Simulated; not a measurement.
# Tm2As4Mo2, PBE: a self-consistent calculation at fixed positions

Program: an electronic-structure code (development build), plane waves with its own PAW datasets. The cell is a known structure type with other elements put in, then strained and with its atoms displaced. It was generated, and needn't be a real material.

## Input

Lengths are in Å, energies in eV and positions fractional. Keys for the starting density, mixing and convergence are left out.

```yaml
crystal:
  lattice:
    - [3.835406, -0.029133, -0.032601]
    - [-0.029133, 3.756889, 0.057078]
    - [-0.082711, 0.144813, 9.675009]
  atoms:
    - { symbol: Tm, position: [0.296195, 0.245103, 0.243948] }
    - { symbol: Tm, position: [0.699321, 0.747258, 0.768451] }
    - { symbol: As, position: [0.757405, 0.246519, 0.989844] }
    - { symbol: As, position: [0.249721, 0.78028, 0.004698] }
    - { symbol: As, position: [0.769677, 0.754727, 0.339027] }
    - { symbol: As, position: [0.237932, 0.274452, 0.664371] }
    - { symbol: Mo, position: [0.780587, 0.270702, 0.512357] }
    - { symbol: Mo, position: [0.266579, 0.754004, 0.494773] }
kpoints:
  mp_grid: { grid: [5, 5, 2], shift: [0.0, 0.0, 0.0] }
magnetization:
  spin_polarized: false
scf:
  occupations: { method: fermi_dirac }
  lower_state_search: "off"
hamiltonian:
  pseudopotentials: { kind: paw }
  xc: pbe
basis:
  ecutwfc: 420
```

## Result

- Free energy: -55162.5445 eV per cell, -6895.3181 eV per atom (its zero depends on the PAW datasets)
- Energy extrapolated to zero smearing: -55162.2166 eV per cell
- Valence electrons: 134
- k-points at the start of the run: 26
- Spin: not polarised

Electrons near each atom are the smooth valence density's integral over a sphere (radii in Å: Tm 1.40, As 1.40, Mo 1.40). The spheres may overlap, only waves up to 11 Å⁻¹ are summed, and the values aren't ionic charges.

| Atom | Electrons |
|---|---|
| Tm 1 | 21.10 |
| Tm 2 | 21.14 |
| As 3 | 14.16 |
| As 4 | 14.15 |
| As 5 | 14.77 |
| As 6 | 14.86 |
| Mo 7 | 13.28 |
| Mo 8 | 13.25 |

Long-wave Fourier components of the smooth valence density, as its integral over the cell times exp(-iG·r), in electrons:

| h k l | d, Å | Re | Im |
|---|---|---|---|
| 0 0 1 | 9.671 | -9.17 | 1.11 |
| 0 0 2 | 4.835 | -2.92 | 3.13 |
| 1 0 0 | 3.835 | -7.06 | -0.33 |
| 0 1 0 | 3.755 | 0.22 | 0.02 |
| 1 0 -1 | 3.585 | 13.7 | 1.92 |
| 1 0 1 | 3.544 | -18.1 | 0.53 |
| 0 1 1 | 3.537 | -9.41 | -1.93 |
| 0 1 -1 | 3.466 | 17.2 | 3.51 |
| 0 0 3 | 3.224 | 17.9 | 2.37 |
| 1 0 -2 | 3.029 | 32.4 | 1.23 |
| 0 1 2 | 3.010 | -20.8 | 2.35 |
| 1 0 2 | 2.980 | -12.9 | 0.05 |
| 0 1 -2 | 2.924 | 23.7 | -0.89 |
| 1 -1 0 | 2.703 | 14.3 | 0.82 |

This state isn't known to be the ground state.
